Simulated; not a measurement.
# SnCaPt, r2SCAN: a self-consistent calculation at fixed positions

Program: an electronic-structure code (development build), plane waves with its own PAW datasets. The cell is a known structure type with other elements put in, at an estimated volume. It was generated, and needn't be a real material.

## Input

Lengths are in Å, energies in eV and positions fractional. Keys for the starting density, mixing and convergence are left out.

```yaml
crystal:
  lattice:
    - [0.0, 3.304536, 3.304536]
    - [3.304536, 0.0, 3.304536]
    - [3.304536, 3.304536, 0.0]
  atoms:
    - { symbol: Sn, position: [0.5, 0.5, 0.5] }
    - { symbol: Ca, position: [0.0, 0.0, 0.0] }
    - { symbol: Pt, position: [0.25, 0.25, 0.25] }
kpoints:
  mp_grid: { grid: [5, 5, 5], shift: [0.0, 0.0, 0.0] }
magnetization:
  spin_polarized: false
scf:
  occupations: { method: fermi_dirac }
  lower_state_search: "off"
hamiltonian:
  pseudopotentials: { kind: paw }
  xc: r2scan
basis:
  ecutwfc: 500
```

## Result

- Free energy: -20399.5504 eV per cell, -6799.8501 eV per atom (its zero depends on the PAW datasets)
- Energy extrapolated to zero smearing: -20399.5113 eV per cell
- Valence electrons: 42
- k-points at the start of the run: 10
- Spin: not polarised

Electrons near each atom are the smooth valence density's integral over a sphere (radii in Å: Sn 1.40, Ca 1.40, Pt 1.40). The spheres may overlap, only waves up to 11 Å⁻¹ are summed, and the values aren't ionic charges.

| Atom | Electrons |
|---|---|
| Sn 1 | 12.25 |
| Ca 2 | 8.58 |
| Pt 3 | 17.08 |

Long-wave Fourier components of the smooth valence density, as the integral over the cell of the density times exp(-iG·r), in electrons:

| h k l | d, Å | Re | Im |
|---|---|---|---|
| 0 0 1 | 3.816 | -3.04 | -13.1 |
| 0 1 0 | 3.816 | -3.04 | -13.1 |
| 1 0 0 | 3.816 | -3.04 | -13.1 |
| 1 1 1 | 3.816 | -3.04 | 13.1 |
| 0 1 1 | 3.304 | 2.98 | 0.00 |
| 1 0 1 | 3.304 | 2.98 | 0.00 |
| 1 1 0 | 3.304 | 2.98 | 0.00 |
| 0 1 -1 | 2.337 | 18.8 | 0.00 |
| 1 0 -1 | 2.337 | 18.8 | 0.00 |
| 1 1 2 | 2.337 | 18.8 | 0.00 |
| 1 2 1 | 2.337 | 18.8 | 0.00 |
| 1 -1 0 | 2.337 | 18.8 | 0.00 |
| 2 1 1 | 2.337 | 18.8 | 0.00 |
| 0 1 2 | 1.993 | -1.61 | 6.26 |

This state isn't known to be the ground state.
